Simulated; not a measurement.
# I6Cs2Pd, PBE: a self-consistent calculation at fixed positions

Program: an electronic-structure code (development build), plane waves with its own PAW datasets. The cell is a crystal's, with a point defect. It was generated, and needn't be a real material.

## Input

Lengths are in Å, energies in eV and positions fractional. Keys for the starting density, mixing and convergence are left out.

```yaml
crystal:
  lattice:
    - [0.02364, 5.529525, 5.625779]
    - [5.735872, 0.076499, 5.57292]
    - [5.914543, 5.655338, -0.102172]
  atoms:
    - { symbol: I, position: [0.991193, 0.9935, 0.010866] }
    - { symbol: Cs, position: [0.264063, 0.249432, 0.241948] }
    - { symbol: Cs, position: [0.756483, 0.739533, 0.738004] }
    - { symbol: I, position: [0.753671, 0.235034, 0.224149] }
    - { symbol: Pd, position: [0.234283, 0.785063, 0.214657] }
    - { symbol: I, position: [0.250571, 0.766165, 0.749089] }
    - { symbol: I, position: [0.782543, 0.20189, 0.764002] }
    - { symbol: I, position: [0.245756, 0.229608, 0.765106] }
    - { symbol: I, position: [0.781133, 0.747691, 0.220255] }
kpoints:
  mp_grid: { grid: [3, 3, 3], shift: [0.0, 0.5, 0.0] }
magnetization:
  spin_polarized: false
scf:
  occupations: { method: methfessel_paxton, width: 0.0423 }
  lower_state_search: "off"
hamiltonian:
  pseudopotentials: { kind: paw }
  xc: pbe
total_charge: -2
basis:
  ecutwfc: 420
```

## Result

- Free energy: -63376.4964 eV per cell, -7041.8329 eV per atom (its zero depends on the PAW datasets)
- Energy extrapolated to zero smearing: -63376.4965 eV per cell
- Valence electrons: 140
- k-points at the start of the run: 14
- Spin: not polarised

Electrons near each atom are the smooth valence density's integral over a sphere (radii in Å: I 1.40, Cs 1.40, Pd 1.40). The spheres may overlap, only waves up to 11 Å⁻¹ are summed, and the values aren't ionic charges.

| Atom | Electrons |
|---|---|
| I 1 | 15.60 |
| Cs 2 | 6.72 |
| Cs 3 | 6.72 |
| I 4 | 15.25 |
| Pd 5 | 17.27 |
| I 6 | 15.22 |
| I 7 | 15.33 |
| I 8 | 15.20 |
| I 9 | 15.25 |

Long-wave Fourier components of the smooth valence density, as its integral over the cell times exp(-iG·r), in electrons:

| h k l | d, Å | Re | Im |
|---|---|---|---|
| 0 0 1 | 6.701 | 26.2 | -1.60 |
| 1 1 1 | 6.545 | 23.0 | -0.53 |
| 1 0 0 | 6.506 | 22.7 | -1.18 |
| 0 1 0 | 6.430 | 26.9 | 2.39 |
| 0 1 1 | 5.809 | 32.2 | 2.61 |
| 1 1 0 | 5.649 | 32.4 | 1.11 |
| 1 0 1 | 5.551 | 30.4 | -0.16 |
| 1 0 -1 | 4.105 | -0.85 | 2.74 |
| 1 1 2 | 4.086 | -3.52 | -4.93 |
| 1 2 1 | 3.997 | -1.48 | -0.45 |
| 0 1 -1 | 3.975 | -2.33 | -0.36 |
| 1 -1 0 | 3.944 | -3.09 | -2.83 |
| 2 1 1 | 3.943 | -4.63 | 2.77 |
| 0 1 2 | 3.544 | 12.6 | -2.48 |

This state isn't known to be the ground state.
